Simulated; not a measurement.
# RuHf, r2SCAN: a self-consistent calculation at fixed positions

Program: an electronic-structure code (development build), plane waves with its own PAW datasets. The cell matches entry 1538250 of the Crystallography Open Database, at 1.035 times its volume per atom.

## Input

Lengths are in Å, energies in eV and positions fractional. Keys for the starting density, mixing and convergence are left out.

```yaml
crystal:
  lattice:
    - [3.26988519, 0.0, 0.0]
    - [0.0, 3.26988519, 0.0]
    - [0.0, 0.0, 3.26988519]
  atoms:
    - { symbol: Ru, position: [0.5, 0.5, 0.5] }
    - { symbol: Hf, position: [0.0, 0.0, 0.0] }
kpoints:
  mp_grid: { grid: [6, 6, 6], shift: [0.0, 0.0, 0.0] }
magnetization:
  spin_polarized: false
scf:
  occupations: { method: fermi_dirac, width: 0.0578 }
  lower_state_search: "off"
hamiltonian:
  pseudopotentials: { kind: paw }
  xc: r2scan
basis:
  ecutwfc: 500
```

## Result

- Free energy: -21625.4202 eV per cell, -10812.7101 eV per atom (its zero depends on the PAW datasets)
- Energy extrapolated to zero smearing: -21625.4140 eV per cell
- Valence electrons: 42
- k-points at the start of the run: 20
- Spin: not polarised

Electrons near each atom are the smooth valence density's integral over a sphere (radii in Å: Ru 1.40, Hf 1.40). The spheres may overlap, only waves up to 11 Å⁻¹ are summed, and the values aren't ionic charges.

| Atom | Electrons |
|---|---|
| Ru 1 | 15.23 |
| Hf 2 | 24.04 |

Long-wave Fourier components of the smooth valence density, as its integral over the cell times exp(-iG·r), in electrons:

| h k l | d, Å | Re | Im |
|---|---|---|---|
| 0 0 1 | 3.270 | 7.90 | 0.00 |
| 0 1 0 | 3.270 | 7.90 | 0.00 |
| 1 0 0 | 3.270 | 7.90 | 0.00 |
| 0 1 1 | 2.312 | 21.3 | 0.00 |
| 0 1 -1 | 2.312 | 21.3 | 0.00 |
| 1 0 1 | 2.312 | 21.3 | 0.00 |
| 1 0 -1 | 2.312 | 21.3 | 0.00 |
| 1 1 0 | 2.312 | 21.3 | 0.00 |
| 1 -1 0 | 2.312 | 21.3 | 0.00 |
| 1 1 1 | 1.888 | 6.20 | 0.00 |
| 1 1 -1 | 1.888 | 6.20 | 0.00 |
| 1 -1 1 | 1.888 | 6.20 | 0.00 |
| 1 -1 -1 | 1.888 | 6.20 | 0.00 |
| 0 0 2 | 1.635 | 12.9 | 0.00 |

This state isn't known to be the ground state.
